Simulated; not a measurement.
# K4OBr2Cu2FeSnS4, r2SCAN: a self-consistent calculation at fixed positions

Program: an electronic-structure code (development build), plane waves with its own PAW datasets. The cell is a stack of two films. It was generated, and needn't be a real material.

## Input

Lengths are in Å, energies in eV and positions fractional. Keys for the starting density, mixing and convergence are left out.

```yaml
crystal:
  lattice:
    - [5.261017, -0.041651, 0.115762]
    - [0.041651, -5.156212, 0.01595]
    - [0.312972, -0.043123, 13.99496]
  atoms:
    - { symbol: K, position: [0.796062, 0.153154, 0.461354] }
    - { symbol: K, position: [0.350968, 0.632937, 0.488939] }
    - { symbol: K, position: [0.833778, 0.625868, 0.302654] }
    - { symbol: K, position: [0.256069, 0.135526, 0.094506] }
    - { symbol: O, position: [0.829048, 0.626239, 0.469892] }
    - { symbol: Br, position: [0.818355, 0.579858, 0.091477] }
    - { symbol: Br, position: [0.263279, 0.105971, 0.304806] }
    - { symbol: Cu, position: [0.67134, 0.927631, 0.807836] }
    - { symbol: Cu, position: [0.134816, 0.388403, 0.823428] }
    - { symbol: Fe, position: [0.687679, 0.437769, 0.625271] }
    - { symbol: Sn, position: [0.170484, 0.934686, 0.641563] }
    - { symbol: S, position: [0.423883, 0.700743, 0.733277] }
    - { symbol: S, position: [0.453066, 0.155589, 0.910033] }
    - { symbol: S, position: [0.957645, 0.200158, 0.731681] }
    - { symbol: S, position: [0.953871, 0.699582, 0.911278] }
kpoints:
  mp_grid: { grid: [4, 4, 2], shift: [0.0, 0.0, 0.0] }
magnetization:
  spin_polarized: false
scf:
  occupations: { method: fermi_dirac }
  lower_state_search: "off"
hamiltonian:
  pseudopotentials: { kind: paw }
  xc: r2scan
basis:
  ecutwfc: 500
```

## Result

- Free energy: -39735.3088 eV per cell, -2649.0206 eV per atom (its zero depends on the PAW datasets)
- Energy extrapolated to zero smearing: -39735.1244 eV per cell
- Valence electrons: 148
- k-points at the start of the run: 20
- Spin: not polarised

Electrons near each atom are the smooth valence density's integral over a sphere (radii in Å: K 1.40, O 0.95, Br 1.40, Cu 1.40, Fe 1.40, Sn 1.40, S 1.32). The spheres may overlap, only waves up to 11 Å⁻¹ are summed, and the values aren't ionic charges.

| Atom | Electrons |
|---|---|
| K 1 | 7.94 |
| K 2 | 7.96 |
| K 3 | 7.91 |
| K 4 | 7.87 |
| O 5 | 5.57 |
| Br 6 | 6.07 |
| Br 7 | 6.12 |
| Cu 8 | 19.01 |
| Cu 9 | 19.12 |
| Fe 10 | 15.22 |
| Sn 11 | 12.70 |
| S 12 | 5.67 |
| S 13 | 5.30 |
| S 14 | 6.07 |
| S 15 | 5.16 |

Long-wave Fourier components of the smooth valence density, as its integral over the cell times exp(-iG·r), in electrons:

| h k l | d, Å | Re | Im |
|---|---|---|---|
| 0 0 1 | 13.985 | -11.2 | 46.8 |
| 0 0 2 | 6.992 | -17.5 | 9.18 |
| 1 0 0 | 5.257 | 9.21 | 9.02 |
| 0 1 0 | 5.156 | -4.62 | -1.38 |
| 1 0 1 | 4.994 | 0.85 | -12.5 |
| 1 0 -1 | 4.850 | 4.04 | -9.49 |
| 0 1 1 | 4.846 | 10.9 | -4.40 |
| 0 1 -1 | 4.829 | 5.34 | -10.0 |
| 0 0 3 | 4.662 | -19.0 | -9.84 |
| 1 0 2 | 4.294 | -6.40 | 7.47 |
| 0 1 2 | 4.161 | -9.49 | 4.45 |
| 0 1 -2 | 4.138 | -7.58 | -0.86 |
| 1 0 -2 | 4.115 | -0.24 | -2.81 |
| 1 1 0 | 3.710 | -22.1 | -13.3 |

This state isn't known to be the ground state.
